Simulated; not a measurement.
# Bi4Au6, PBE: a self-consistent calculation at fixed positions

Program: an electronic-structure code (development build), plane waves with its own PAW datasets. The cell is a known structure type with other elements put in, then strained and with its atoms displaced. It was generated, and needn't be a real material.

## Input

Lengths are in Å, energies in eV and positions fractional. Keys for the starting density, mixing and convergence are left out.

```yaml
crystal:
  lattice:
    - [6.117185, -0.114229, -0.055486]
    - [-0.114229, 6.133259, 0.012415]
    - [-0.055486, 0.012415, 5.970006]
  atoms:
    - { symbol: Bi, position: [0.505639, 0.541965, 0.523233] }
    - { symbol: Bi, position: [0.512764, 0.021535, 0.993099] }
    - { symbol: Bi, position: [0.969168, 0.010593, 0.489102] }
    - { symbol: Bi, position: [0.974701, 0.515345, 0.000357] }
    - { symbol: Au, position: [0.244931, 0.739761, 0.764123] }
    - { symbol: Au, position: [0.274817, 0.740046, 0.240362] }
    - { symbol: Au, position: [0.775627, 0.266099, 0.772209] }
    - { symbol: Au, position: [0.238992, 0.24584, 0.712589] }
    - { symbol: Au, position: [0.779723, 0.26703, 0.257551] }
    - { symbol: Au, position: [0.708964, 0.734226, 0.271836] }
kpoints:
  mp_grid: { grid: [3, 3, 3], shift: [0.0, 0.0, 0.5] }
magnetization:
  spin_polarized: false
scf:
  occupations: { method: fermi_dirac }
  lower_state_search: "off"
hamiltonian:
  pseudopotentials: { kind: paw }
  xc: pbe
basis:
  ecutwfc: 420
```

## Result

- Free energy: -128471.2200 eV per cell, -12847.1220 eV per atom (its zero depends on the PAW datasets)
- Energy extrapolated to zero smearing: -128471.1614 eV per cell
- Valence electrons: 174
- k-points at the start of the run: 14
- Spin: not polarised

Electrons near each atom are the smooth valence density's integral over a sphere (radii in Å: Bi 1.40, Au 1.40). The spheres may overlap, only waves up to 11 Å⁻¹ are summed, and the values aren't ionic charges.

| Atom | Electrons |
|---|---|
| Bi 1 | 13.46 |
| Bi 2 | 13.15 |
| Bi 3 | 13.27 |
| Bi 4 | 13.41 |
| Au 5 | 18.15 |
| Au 6 | 18.15 |
| Au 7 | 18.33 |
| Au 8 | 18.07 |
| Au 9 | 18.30 |
| Au 10 | 18.41 |

Long-wave Fourier components of the smooth valence density, as its integral over the cell times exp(-iG·r), in electrons:

| h k l | d, Å | Re | Im |
|---|---|---|---|
| 0 1 0 | 6.130 | -6.46 | 1.99 |
| 1 0 0 | 6.113 | 0.27 | 4.98 |
| 0 0 1 | 5.969 | -2.01 | 1.00 |
| 1 -1 0 | 4.412 | -30.0 | 10.8 |
| 1 0 -1 | 4.310 | -28.4 | -3.59 |
| 0 1 1 | 4.284 | 27.8 | 0.02 |
| 0 1 -1 | 4.269 | -29.0 | -0.32 |
| 1 1 0 | 4.250 | 28.9 | -14.8 |
| 1 0 1 | 4.232 | 28.9 | 5.08 |
| 1 -1 -1 | 3.575 | -48.4 | -7.48 |
| 1 -1 1 | 3.521 | -39.6 | -7.25 |
| 1 1 -1 | 3.479 | -21.7 | 3.79 |
| 1 1 1 | 3.446 | -33.1 | 3.23 |
| 0 2 0 | 3.065 | -39.9 | -9.96 |

This state isn't known to be the ground state.
